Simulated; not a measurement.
# PtCoF6, r2SCAN +U: a self-consistent calculation at fixed positions

Program: an electronic-structure code (development build), plane waves with its own PAW datasets. The cell matches entry 1536613 of the Crystallography Open Database, at 0.981 times its volume per atom.

## Input

Lengths are in Å, energies in eV and positions fractional. Keys for the starting density, mixing and convergence are left out.

```yaml
crystal:
  lattice:
    - [2.48403312, 1.43416149, 4.57392968]
    - [-2.48403312, 1.43416149, 4.57392968]
    - [0.0, -2.86831305, 4.57392968]
  atoms:
    - { symbol: Pt, position: [0.0, 0.0, 0.0] }
    - { symbol: Co, position: [0.5, 0.5, 0.5] }
    - { symbol: F, position: [0.236, 0.64, 0.875] }
    - { symbol: F, position: [0.875, 0.236, 0.64] }
    - { symbol: F, position: [0.64, 0.875, 0.236] }
    - { symbol: F, position: [0.764, 0.36, 0.125] }
    - { symbol: F, position: [0.125, 0.764, 0.36] }
    - { symbol: F, position: [0.36, 0.125, 0.764] }
kpoints:
  mp_grid: { grid: [5, 5, 5], shift: [0.0, 0.0, 0.0] }
magnetization:
  spin_polarized: true
scf:
  occupations: { method: gaussian, width: 0.2246 }
hamiltonian:
  pseudopotentials: { kind: paw }
  xc: r2scan
  hubbard: { projectors: atomic, sites: [{ species: Co, l: d, u_eff: 1.3 }] }
basis:
  ecutwfc: 500
```

## Result

- Free energy: -22523.3833 eV per cell, -2815.4229 eV per atom (its zero depends on the PAW datasets)
- Energy extrapolated to zero smearing: -22523.3833 eV per cell
- Valence electrons: 77
- k-points at the start of the run: 23
- Spin: collinear
- Total spin moment of the cell: about 3.0 μB

Electrons near each atom are the smooth valence density's integral over a sphere (radii in Å: Pt 1.40, Co 1.39, F 0.96). The spheres may overlap, only waves up to 11 Å⁻¹ are summed, and the values aren't ionic charges. The spin moments are the program's own, from other spheres that don't overlap.

| Atom | Electrons | Spin moment, μB |
|---|---|---|
| Pt 1 | 18.17 | 0.03 |
| Co 2 | 16.70 | 2.59 |
| F 3 | 6.82 | 0.03 |
| F 4 | 6.82 | 0.03 |
| F 5 | 6.82 | 0.03 |
| F 6 | 6.82 | 0.03 |
| F 7 | 6.82 | 0.03 |
| F 8 | 6.82 | 0.03 |

Eigenvalues of the Hubbard occupation matrices (spin up; spin down):

- Co 2 3d: 0.98 0.98 1.00 1.00 1.00; 0.07 0.15 0.15 0.99 0.99

Long-wave Fourier components of the smooth valence density, as its integral over the cell times exp(-iG·r), in electrons:

| h k l | d, Å | Re | Im |
|---|---|---|---|
| 1 1 1 | 4.574 | -0.32 | 0.00 |
| 0 1 0 | 4.105 | 1.12 | 0.00 |
| 1 0 0 | 4.105 | 1.12 | 0.00 |
| 0 0 1 | 4.105 | 1.12 | 0.00 |
| 0 1 1 | 3.645 | 31.3 | 0.00 |
| 1 0 1 | 3.645 | 31.3 | 0.00 |
| 1 1 0 | 3.645 | 31.3 | 0.00 |
| 1 2 1 | 2.682 | 16.3 | 0.00 |
| 2 1 1 | 2.682 | 16.3 | 0.00 |
| 1 1 2 | 2.682 | 16.3 | 0.00 |
| 1 -1 0 | 2.484 | 6.62 | 0.00 |
| 0 1 -1 | 2.484 | 6.62 | 0.00 |
| 1 0 -1 | 2.484 | 6.62 | 0.00 |
| 1 2 2 | 2.314 | -4.10 | 0.00 |

This state isn't known to be the ground state.
